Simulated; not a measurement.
# Sn2Pb6, RPBE: a self-consistent calculation at fixed positions

Program: an electronic-structure code (development build), plane waves with its own PAW datasets. The cell is a known structure type with other elements put in, at an estimated volume. It was generated, and needn't be a real material.

## Input

Lengths are in Å, energies in eV and positions fractional. Keys for the starting density, mixing and convergence are left out.

```yaml
crystal:
  lattice:
    - [6.61979, 0.0, 0.0]
    - [0.0, 6.61979, 0.0]
    - [0.0, 0.0, 6.61979]
  atoms:
    - { symbol: Sn, position: [0.0, 0.0, 0.0] }
    - { symbol: Sn, position: [0.5, 0.5, 0.5] }
    - { symbol: Pb, position: [0.25, 0.0, 0.5] }
    - { symbol: Pb, position: [0.5, 0.75, 0.0] }
    - { symbol: Pb, position: [0.75, 0.0, 0.5] }
    - { symbol: Pb, position: [0.5, 0.25, 0.0] }
    - { symbol: Pb, position: [0.0, 0.5, 0.75] }
    - { symbol: Pb, position: [0.0, 0.5, 0.25] }
kpoints:
  mp_grid: { grid: [3, 3, 3], shift: [0.5, 0.5, 0.5] }
magnetization:
  spin_polarized: false
scf:
  occupations: { method: fermi_dirac }
  lower_state_search: "off"
hamiltonian:
  pseudopotentials: { kind: paw }
  xc: rpbe
basis:
  ecutwfc: 420
```

## Result

- Free energy: -83594.5370 eV per cell, -10449.3171 eV per atom (its zero depends on the PAW datasets)
- Energy extrapolated to zero smearing: -83594.4204 eV per cell
- Valence electrons: 112
- k-points at the start of the run: 4
- Spin: not polarised

Electrons near each atom are the smooth valence density's integral over a sphere (radii in Å: Sn 1.40, Pb 1.40). The spheres may overlap, only waves up to 11 Å⁻¹ are summed, and the values aren't ionic charges.

| Atom | Electrons |
|---|---|
| Sn 1 | 12.02 |
| Sn 2 | 12.02 |
| Pb 3 | 11.88 |
| Pb 4 | 11.88 |
| Pb 5 | 11.88 |
| Pb 6 | 11.88 |
| Pb 7 | 11.88 |
| Pb 8 | 11.88 |

Long-wave Fourier components of the smooth valence density, as its integral over the cell times exp(-iG·r), in electrons:

| h k l | d, Å | Re | Im |
|---|---|---|---|
| 0 1 1 | 4.681 | 0.80 | 0.00 |
| 0 1 -1 | 4.681 | 0.80 | 0.00 |
| 1 0 1 | 4.681 | 0.80 | 0.00 |
| 1 0 -1 | 4.681 | 0.80 | 0.00 |
| 1 1 0 | 4.681 | 0.80 | 0.00 |
| 1 -1 0 | 4.681 | 0.80 | 0.00 |
| 0 0 2 | 3.310 | 34.0 | 0.00 |
| 0 2 0 | 3.310 | 34.0 | 0.00 |
| 2 0 0 | 3.310 | 34.0 | 0.00 |
| 0 1 2 | 2.961 | 29.3 | 0.00 |
| 0 1 -2 | 2.961 | 29.3 | 0.00 |
| 0 2 1 | 2.961 | -29.3 | 0.00 |
| 0 2 -1 | 2.961 | -29.3 | 0.00 |
| 1 0 2 | 2.961 | -29.3 | 0.00 |

This state isn't known to be the ground state.
